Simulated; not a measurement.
# AuTe6Zn, PBE0: a self-consistent calculation at fixed positions

Program: an electronic-structure code (development build), plane waves with its own PAW datasets. The cell is a known structure type with other elements put in, then strained and with its atoms displaced. It was generated, and needn't be a real material.

## Input

Lengths are in Å, energies in eV and positions fractional. Keys for the starting density, mixing and convergence are left out.

```yaml
crystal:
  lattice:
    - [3.423834, 6.012656, 0.155392]
    - [-3.345587, 5.96748, -0.025432]
    - [0.141186, -3.923971, 6.144354]
  atoms:
    - { symbol: Au, position: [0.018789, 0.980742, 0.998111] }
    - { symbol: Te, position: [0.243606, 0.66366, 0.775572] }
    - { symbol: Te, position: [0.862008, 0.259762, 0.740905] }
    - { symbol: Te, position: [0.61472, 0.870156, 0.733196] }
    - { symbol: Te, position: [0.762198, 0.354245, 0.238854] }
    - { symbol: Te, position: [0.161519, 0.742896, 0.249915] }
    - { symbol: Te, position: [0.365026, 0.111394, 0.266804] }
    - { symbol: Zn, position: [0.504697, 0.472831, 0.494698] }
kpoints:
  mp_grid: { grid: [2, 2, 2], shift: [0, 0, 0] }
magnetization:
  spin_polarized: false
scf:
  occupations: { method: fermi_dirac }
hamiltonian:
  pseudopotentials: { kind: paw }
  xc: pbe0
basis:
  ecutwfc: 420
```

## Result

The hybrid ran on the mesh above. Its free energy and density were then corrected to a 3×3×3 mesh, by adding the change that a PBE run showed between the two meshes.

- Free energy: -58363.4153 eV per cell, -7295.4269 eV per atom (its zero depends on the PAW datasets)
- Valence electrons: 127
- k-points at the start of the run: 8
- Spin: not polarised

Electrons near each atom are the smooth valence density's integral over a sphere (radii in Å: Au 1.40, Te 1.40, Zn 1.40). The spheres may overlap, only waves up to 11 Å⁻¹ are summed, and the values aren't ionic charges.

| Atom | Electrons |
|---|---|
| Au 1 | 18.44 |
| Te 2 | 14.27 |
| Te 3 | 13.97 |
| Te 4 | 13.92 |
| Te 5 | 14.03 |
| Te 6 | 14.01 |
| Te 7 | 14.02 |
| Zn 8 | 11.46 |

Long-wave Fourier components of the smooth valence density, as its integral over the cell times exp(-iG·r), in electrons:

| h k l | d, Å | Re | Im |
|---|---|---|---|
| 0 0 1 | 6.180 | 5.39 | -0.33 |
| 1 0 0 | 5.735 | 3.95 | -3.98 |
| 1 1 -1 | 5.663 | 10.5 | 0.55 |
| 0 1 0 | 5.529 | 8.57 | 2.14 |
| 1 1 0 | 5.080 | 40.5 | -4.82 |
| 0 1 -1 | 5.034 | 35.1 | 4.76 |
| 1 0 -1 | 4.864 | 40.0 | -4.12 |
| 1 0 1 | 3.756 | 12.9 | -2.90 |
| 1 1 -2 | 3.628 | 13.9 | 4.96 |
| 0 1 1 | 3.573 | 8.42 | 5.04 |
| 2 1 -1 | 3.457 | -3.79 | -4.22 |
| 1 2 -1 | 3.420 | -1.27 | 3.27 |
| 1 -1 0 | 3.381 | -14.1 | -4.37 |
| 0 1 -2 | 3.185 | 3.61 | -0.31 |

This state isn't known to be the ground state.
